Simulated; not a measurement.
# YCl6LiCs2, PBE: a self-consistent calculation at fixed positions

Program: an electronic-structure code (development build), plane waves with its own PAW datasets. The cell is a slab in vacuum. It was generated, and needn't be a real material.

## Input

Lengths are in Å, energies in eV and positions fractional. Keys for the starting density, mixing and convergence are left out.

```yaml
crystal:
  lattice:
    - [7.266115, 0.0, 0.0]
    - [0.177755, -7.650224, 0.0]
    - [0.0, 0.0, 20.10631472]
  atoms:
    - { symbol: "Y", position: [0.877841, 0.170614, 0.44009841] }
    - { symbol: Cl, position: [0.611241, 0.37888, 0.42275276] }
    - { symbol: Cl, position: [0.129974, 0.343377, 0.44632008] }
    - { symbol: Cl, position: [0.173398, 0.904703, 0.43003944] }
    - { symbol: Cl, position: [0.610974, 0.864555, 0.43566999] }
    - { symbol: Cl, position: [0.852658, 0.136413, 0.56978437] }
    - { symbol: Cl, position: [0.380879, 0.597266, 0.56680533] }
    - { symbol: Li, position: [0.382386, 0.589529, 0.43037123] }
    - { symbol: Cs, position: [0.84137, 0.624507, 0.56860568] }
    - { symbol: Cs, position: [0.349777, 0.178116, 0.57724724] }
kpoints:
  mp_grid: { grid: [3, 3, 1], shift: [0.5, 0.0, 0.0] }
magnetization:
  spin_polarized: false
scf:
  occupations: { method: gaussian, width: 0.1978 }
  lower_state_search: "off"
hamiltonian:
  pseudopotentials: { kind: paw }
  xc: pbe
efield:
  axis: 3
  dipole_correction: true
  amplitude: 0.271
basis:
  ecutwfc: 420
```

## Result

- Free energy: -21890.3785 eV per cell, -2189.0379 eV per atom (its zero depends on the PAW datasets)
- Energy extrapolated to zero smearing: -21890.3785 eV per cell
- Valence electrons: 74
- k-points at the start of the run: 5
- Spin: not polarised

Electrons near each atom are the smooth valence density's integral over a sphere (radii in Å: Y 1.40, Cl 1.28, Li 1.40, Cs 1.40). The spheres may overlap, only waves up to 11 Å⁻¹ are summed, and the values aren't ionic charges.

| Atom | Electrons |
|---|---|
| Y 1 | 8.91 |
| Cl 2 | 6.27 |
| Cl 3 | 6.34 |
| Cl 4 | 6.17 |
| Cl 5 | 6.17 |
| Cl 6 | 6.22 |
| Cl 7 | 6.20 |
| Li 8 | 2.51 |
| Cs 9 | 6.67 |
| Cs 10 | 6.69 |

Long-wave Fourier components of the smooth valence density, as its integral over the cell times exp(-iG·r), in electrons:

| h k l | d, Å | Re | Im |
|---|---|---|---|
| 0 0 1 | 20.106 | -66.2 | -3.08 |
| 0 0 2 | 10.053 | 45.4 | 5.93 |
| 0 1 0 | 7.650 | 0.67 | -10.3 |
| 1 0 0 | 7.264 | 0.91 | 3.40 |
| 0 1 1 | 7.150 | -1.80 | 6.82 |
| 0 1 -1 | 7.150 | 0.59 | 11.7 |
| 1 0 1 | 6.832 | -0.23 | -3.80 |
| 1 0 -1 | 6.832 | -2.25 | -2.37 |
| 0 0 3 | 6.702 | -18.6 | -8.20 |
| 0 1 2 | 6.088 | 2.81 | -2.14 |
| 0 1 -2 | 6.088 | -1.96 | -10.8 |
| 1 0 2 | 5.888 | 0.43 | 3.63 |
| 1 0 -2 | 5.888 | 3.62 | 0.81 |
| 1 1 0 | 5.330 | 9.02 | -5.31 |

This state isn't known to be the ground state.
